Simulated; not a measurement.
# CoO3Ca2, r2SCAN +U: a self-consistent calculation at fixed positions

Program: an electronic-structure code (development build), plane waves with its own PAW datasets. The cell is strained, with displaced atoms. It was generated, and needn't be a real material.

## Input

Lengths are in Å, energies in eV and positions fractional. Keys for the starting density, mixing and convergence are left out.

```yaml
crystal:
  lattice:
    - [2.309313, 2.262183, -0.049883]
    - [2.319371, -2.27285, -0.027453]
    - [1.641923, 0.049434, -10.551841]
  atoms:
    - { symbol: Co, position: [0.741668, 0.650001, 0.498081] }
    - { symbol: O, position: [0.117651, 0.18344, 0.513261] }
    - { symbol: O, position: [0.842264, 0.80148, 0.336193] }
    - { symbol: Ca, position: [0.306116, 0.355625, 0.276898] }
    - { symbol: Ca, position: [0.174125, 0.19906, 0.733009] }
    - { symbol: O, position: [0.753675, 0.703494, 0.672132] }
kpoints:
  mp_grid: { grid: [6, 6, 2], shift: [0.5, 0.5, 0.5] }
magnetization:
  spin_polarized: true
scf:
  occupations: { method: fermi_dirac }
hamiltonian:
  pseudopotentials: { kind: paw }
  xc: r2scan
  hubbard:
    projectors: all-electron-ortho-atomic
    sites: [{ species: Co, l: d, u_eff: 5.5 }]
basis:
  ecutwfc: 500
```

## Result

- Free energy: -10482.4031 eV per cell, -1747.0672 eV per atom (its zero depends on the PAW datasets)
- Energy extrapolated to zero smearing: -10482.3733 eV per cell
- Valence electrons: 55
- k-points at the start of the run: 36
- Spin: collinear
- Total spin moment of the cell: about 2.5 μB

Electrons near each atom are the smooth valence density's integral over a sphere (radii in Å: Co 1.39, O 0.95, Ca 1.40). The spheres may overlap, only waves up to 11 Å⁻¹ are summed, and the values aren't ionic charges. The spin moments are the program's own, from other spheres that don't overlap.

| Atom | Electrons | Spin moment, μB |
|---|---|---|
| Co 1 | 17.23 | 2.26 |
| O 2 | 5.66 | -0.05 |
| O 3 | 5.82 | -0.01 |
| Ca 4 | 8.63 | 0.00 |
| Ca 5 | 8.64 | 0.00 |
| O 6 | 5.73 | -0.05 |

Eigenvalues of the Hubbard occupation matrices (spin up; spin down):

- Co 1 3d: 0.91 0.98 0.99 1.00 1.00; 0.06 0.08 0.18 0.98 0.99

Long-wave Fourier components of the smooth valence density, as its integral over the cell times exp(-iG·r), in electrons:

| h k l | d, Å | Re | Im |
|---|---|---|---|
| 0 0 1 | 10.523 | -30.9 | 0.56 |
| 0 0 2 | 5.261 | -0.34 | 0.65 |
| 0 0 3 | 3.507 | -2.74 | -0.60 |
| 0 1 0 | 3.226 | -7.29 | 4.81 |
| 1 0 0 | 3.206 | 6.24 | 7.54 |
| 0 1 1 | 3.187 | 7.21 | -5.87 |
| 1 0 1 | 3.182 | -4.77 | -9.48 |
| 0 1 -1 | 2.991 | 4.43 | -11.7 |
| 1 0 -1 | 2.964 | -3.38 | -14.5 |
| 1 0 2 | 2.907 | 0.99 | 14.9 |
| 0 1 2 | 2.900 | -4.63 | 10.9 |
| 0 0 4 | 2.631 | 20.4 | -1.46 |
| 0 1 -2 | 2.621 | -2.99 | 9.55 |
| 1 0 -2 | 2.596 | 0.39 | 13.2 |

This state isn't known to be the ground state.
